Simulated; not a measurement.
# Cs2Cl6Au2, r2SCAN: a self-consistent calculation at fixed positions

Program: an electronic-structure code (development build), plane waves with its own PAW datasets. The cell is strained, with displaced atoms. It was generated, and needn't be a real material.

## Input

Lengths are in Å, energies in eV and positions fractional. Keys for the starting density, mixing and convergence are left out.

```yaml
crystal:
  lattice:
    - [-3.440094, 3.579301, 4.929026]
    - [3.664931, -3.588685, 5.096978]
    - [3.415382, 3.563973, -4.935755]
  atoms:
    - { symbol: Cs, position: [0.800215, 0.27106, 0.539732] }
    - { symbol: Cs, position: [0.258373, 0.789437, 0.525778] }
    - { symbol: Cl, position: [0.221529, 0.27206, 0.546284] }
    - { symbol: Cl, position: [0.292653, 0.755741, 0.016694] }
    - { symbol: Cl, position: [0.703598, 0.740251, 0.42409] }
    - { symbol: Cl, position: [0.743155, 0.275713, 0.039148] }
    - { symbol: Au, position: [0.502934, 0.484332, 0.985772] }
    - { symbol: Cl, position: [0.153252, 0.193008, 0.979121] }
    - { symbol: Cl, position: [0.807581, 0.804843, 0.023908] }
    - { symbol: Au, position: [0.031751, 0.021101, 0.037456] }
kpoints:
  mp_grid: { grid: [3, 3, 4], shift: [0.5, 0.0, 0.5] }
magnetization:
  spin_polarized: false
scf:
  occupations: { method: fermi_dirac }
  lower_state_search: "off"
hamiltonian:
  pseudopotentials: { kind: paw }
  xc: r2scan
basis:
  ecutwfc: 500
```

## Result

- Free energy: -44206.9914 eV per cell, -4420.6991 eV per atom (its zero depends on the PAW datasets)
- Energy extrapolated to zero smearing: -44206.9831 eV per cell
- Valence electrons: 98
- k-points at the start of the run: 18
- Spin: not polarised

Electrons near each atom are the smooth valence density's integral over a sphere (radii in Å: Cs 1.40, Cl 1.28, Au 1.40). The spheres may overlap, only waves up to 11 Å⁻¹ are summed, and the values aren't ionic charges.

| Atom | Electrons |
|---|---|
| Cs 1 | 6.72 |
| Cs 2 | 6.70 |
| Cl 3 | 6.40 |
| Cl 4 | 6.24 |
| Cl 5 | 6.35 |
| Cl 6 | 6.31 |
| Au 7 | 18.11 |
| Cl 8 | 7.38 |
| Cl 9 | 6.48 |
| Au 10 | 18.90 |

Long-wave Fourier components of the smooth valence density, as the integral over the cell of the density times exp(-iG·r), in electrons:

| h k l | d, Å | Re | Im |
|---|---|---|---|
| 0 1 0 | 5.906 | 2.87 | -3.75 |
| 0 1 -1 | 5.821 | -2.07 | 1.98 |
| 1 0 0 | 5.812 | 4.37 | -2.49 |
| 1 0 -1 | 5.660 | -3.39 | 2.08 |
| 1 -1 0 | 5.044 | 30.5 | 1.43 |
| 0 0 1 | 5.009 | 31.0 | -2.83 |
| 1 1 -1 | 5.009 | 32.8 | -0.16 |
| 0 2 -1 | 3.615 | 26.8 | -1.77 |
| 1 1 0 | 3.598 | 27.6 | -10.5 |
| 1 -1 1 | 3.572 | 25.9 | -6.31 |
| 1 -1 -1 | 3.537 | 26.4 | -0.49 |
| 2 0 -1 | 3.496 | 27.5 | -3.11 |
| 1 1 -2 | 3.489 | 27.7 | 0.78 |
| 1 2 -1 | 3.074 | -5.04 | -4.71 |

This state isn't known to be the ground state.
